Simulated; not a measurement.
# Pr4As4Mg2, a composed functional: a self-consistent calculation at fixed positions

Program: an electronic-structure code (development build), plane waves with its own PAW datasets. The cell is a known structure type with other elements put in, at an estimated volume. It was generated, and needn't be a real material.

## Input

Lengths are in Å, energies in eV and positions fractional. Keys for the starting density, mixing and convergence are left out.

```yaml
crystal:
  lattice:
    - [7.54267, 0.0, 0.0]
    - [0.0, 7.54267, 0.0]
    - [0.0, 0.0, 4.442458]
  atoms:
    - { symbol: Pr, position: [0.17829, 0.67829, 0.5] }
    - { symbol: Pr, position: [0.32171, 0.17829, 0.5] }
    - { symbol: Pr, position: [0.82171, 0.32171, 0.5] }
    - { symbol: Pr, position: [0.67829, 0.82171, 0.5] }
    - { symbol: As, position: [0.37965, 0.87966, 0.0] }
    - { symbol: As, position: [0.12034, 0.37965, 0.0] }
    - { symbol: As, position: [0.62035, 0.12034, 0.0] }
    - { symbol: As, position: [0.87966, 0.62035, 0.0] }
    - { symbol: Mg, position: [0.0, 0.0, 0.0] }
    - { symbol: Mg, position: [0.5, 0.5, 0.0] }
kpoints:
  mp_grid: { grid: [3, 3, 4], shift: [0.0, 0.0, 0.0] }
magnetization:
  spin_polarized: false
scf:
  occupations: { method: fermi_dirac }
hamiltonian:
  pseudopotentials: { kind: paw }
  xc: { exchange: r2scan, correlation: pbe }
basis:
  ecutwfc: 500
```

## Result

- Free energy: -51105.0942 eV per cell, -5110.5094 eV per atom (its zero depends on the PAW datasets)
- Energy extrapolated to zero smearing: -51104.4494 eV per cell
- Valence electrons: 132
- k-points at the start of the run: 19 (the crystal's symmetry wasn't imposed)
- Spin: not polarised

Electrons near each atom are the smooth valence density's integral over a sphere (radii in Å: Pr 1.40, As 1.40, Mg 1.40). The spheres may overlap, only waves up to 11 Å⁻¹ are summed, and the values aren't ionic charges.

| Atom | Electrons |
|---|---|
| Pr 1 | 10.39 |
| Pr 2 | 10.39 |
| Pr 3 | 10.39 |
| Pr 4 | 10.39 |
| As 5 | 14.20 |
| As 6 | 14.20 |
| As 7 | 14.20 |
| As 8 | 14.20 |
| Mg 9 | 8.79 |
| Mg 10 | 8.79 |

Long-wave Fourier components of the smooth valence density, as its integral over the cell times exp(-iG·r), in electrons:

| h k l | d, Å | Re | Im |
|---|---|---|---|
| 1 1 0 | 5.333 | -17.5 | 0.00 |
| 1 -1 0 | 5.333 | -17.5 | 0.00 |
| 0 0 1 | 4.442 | 31.8 | 0.02 |
| 0 2 0 | 3.771 | 0.02 | 0.00 |
| 2 0 0 | 3.771 | 0.02 | 0.00 |
| 1 1 1 | 3.413 | -3.33 | -0.01 |
| 1 1 -1 | 3.413 | -3.33 | 0.01 |
| 1 -1 1 | 3.413 | -3.33 | -0.01 |
| 1 -1 -1 | 3.413 | -3.33 | 0.01 |
| 1 2 0 | 3.373 | 11.5 | 0.00 |
| 1 -2 0 | 3.373 | -11.5 | 0.00 |
| 2 1 0 | 3.373 | -11.5 | 0.00 |
| 2 -1 0 | 3.373 | 11.5 | 0.00 |
| 0 2 1 | 2.875 | 28.7 | 0.01 |

This state isn't known to be the ground state.
